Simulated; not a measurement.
# MoBr2F6, r2SCAN: a self-consistent calculation at fixed positions

Program: an electronic-structure code (development build), plane waves with its own PAW datasets. The cell is a known structure type with other elements put in, at an estimated volume. It was generated, and needn't be a real material.

## Input

Lengths are in Å, energies in eV and positions fractional. Keys for the starting density, mixing and convergence are left out.

```yaml
crystal:
  lattice:
    - [5.859113, 0.0, 0.0]
    - [-2.929557, 5.074145, 0.0]
    - [0.0, 0.0, 4.718977]
  atoms:
    - { symbol: Mo, position: [0.0, 0.0, 0.0] }
    - { symbol: Br, position: [0.6667, 0.3333, 0.3072] }
    - { symbol: Br, position: [0.3333, 0.6667, 0.6928] }
    - { symbol: F, position: [0.144, 0.856, 0.2083] }
    - { symbol: F, position: [0.144, 0.288, 0.2083] }
    - { symbol: F, position: [0.712, 0.856, 0.2083] }
    - { symbol: F, position: [0.856, 0.144, 0.7917] }
    - { symbol: F, position: [0.288, 0.144, 0.7917] }
    - { symbol: F, position: [0.856, 0.712, 0.7917] }
kpoints:
  mp_grid: { grid: [4, 4, 4], shift: [0.0, 0.0, 0.0] }
magnetization:
  spin_polarized: false
scf:
  occupations: { method: fermi_dirac, width: 0.0354 }
  lower_state_search: "off"
hamiltonian:
  pseudopotentials: { kind: paw }
  xc: r2scan
basis:
  ecutwfc: 500
```

## Result

- Free energy: -15408.8210 eV per cell, -1712.0912 eV per atom (its zero depends on the PAW datasets)
- Energy extrapolated to zero smearing: -15408.7801 eV per cell
- Valence electrons: 70
- k-points at the start of the run: 24
- Spin: not polarised

Electrons near each atom are the smooth valence density's integral over a sphere (radii in Å: Mo 1.40, Br 1.40, F 0.96). The spheres may overlap, only waves up to 11 Å⁻¹ are summed, and the values aren't ionic charges.

| Atom | Electrons |
|---|---|
| Mo 1 | 15.53 |
| Br 2 | 5.77 |
| Br 3 | 5.77 |
| F 4 | 6.81 |
| F 5 | 6.81 |
| F 6 | 6.81 |
| F 7 | 6.81 |
| F 8 | 6.81 |
| F 9 | 6.81 |

Long-wave Fourier components of the smooth valence density, as its integral over the cell times exp(-iG·r), in electrons:

| h k l | d, Å | Re | Im |
|---|---|---|---|
| 0 1 0 | 5.074 | 18.3 | 0.00 |
| 1 0 0 | 5.074 | 18.3 | 0.00 |
| 1 -1 0 | 5.074 | 18.3 | 0.00 |
| 0 0 1 | 4.719 | 16.7 | 0.00 |
| 0 1 1 | 3.456 | 13.6 | 0.00 |
| 0 1 -1 | 3.456 | 11.5 | 0.00 |
| 1 0 1 | 3.456 | 11.5 | 0.00 |
| 1 0 -1 | 3.456 | 13.6 | 0.00 |
| 1 -1 1 | 3.456 | 13.6 | 0.00 |
| 1 -1 -1 | 3.456 | 11.5 | 0.00 |
| 1 1 0 | 2.930 | 3.79 | 0.00 |
| 1 -2 0 | 2.930 | 3.79 | 0.00 |
| 2 -1 0 | 2.930 | 3.79 | 0.00 |
| 0 2 0 | 2.537 | -9.10 | 0.00 |

This state isn't known to be the ground state.
